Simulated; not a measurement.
# Ce, PBE: a self-consistent calculation at fixed positions

Program: an electronic-structure code (development build), plane waves with its own PAW datasets. The cell is a known structure type with other elements put in, then strained and with its atoms displaced. It was generated, and needn't be a real material.

## Input

Lengths are in Å, energies in eV and positions fractional. Keys for the starting density, mixing and convergence are left out.

```yaml
crystal:
  lattice:
    - [-2.122761, 2.098267, 2.0877]
    - [2.014463, -2.18283, 2.063965]
    - [2.100226, 2.160294, -2.172263]
  atoms:
    - { symbol: Ce, position: [0.002753, 0.039155, 0.025601] }
kpoints:
  mp_grid: { grid: [6, 6, 6], shift: [0.5, 0.0, 0.0] }
magnetization:
  spin_polarized: false
scf:
  occupations: { method: fermi_dirac }
  lower_state_search: "off"
hamiltonian:
  pseudopotentials: { kind: paw }
  xc: pbe
basis:
  ecutwfc: 420
```

## Result

- Free energy: -6575.2893 eV per cell, -6575.2893 eV per atom (its zero depends on the PAW datasets)
- Energy extrapolated to zero smearing: -6575.1665 eV per cell
- Valence electrons: 12
- k-points at the start of the run: 108
- Spin: not polarised

Electrons near each atom are the smooth valence density's integral over a sphere (radii in Å: Ce 1.40). The spheres may overlap, only waves up to 11 Å⁻¹ are summed, and the values aren't ionic charges.

| Atom | Electrons |
|---|---|
| Ce 1 | 9.34 |

Long-wave Fourier components of the smooth valence density, as its integral over the cell times exp(-iG·r), in electrons:

| h k l | d, Å | Re | Im |
|---|---|---|---|
| 0 1 -1 | 3.031 | 4.57 | -0.39 |
| 1 0 -1 | 2.999 | 4.47 | 0.65 |
| 1 -1 0 | 2.975 | 4.34 | 1.01 |
| 0 0 1 | 2.938 | 4.29 | -0.70 |
| 1 0 0 | 2.911 | 4.28 | -0.07 |
| 0 1 0 | 2.845 | 3.98 | -1.00 |
| 1 -1 1 | 2.128 | 2.03 | 0.14 |
| 1 1 -1 | 2.072 | 1.85 | -0.19 |
| 1 -1 -1 | 2.055 | 1.67 | 0.69 |
| 0 1 -2 | 1.752 | 0.68 | 0.05 |
| 1 1 -2 | 1.749 | 0.66 | 0.04 |
| 1 -2 1 | 1.734 | 0.59 | 0.19 |
| 1 0 -2 | 1.725 | 0.55 | 0.17 |
| 2 -1 0 | 1.719 | 0.55 | 0.12 |

This state isn't known to be the ground state.
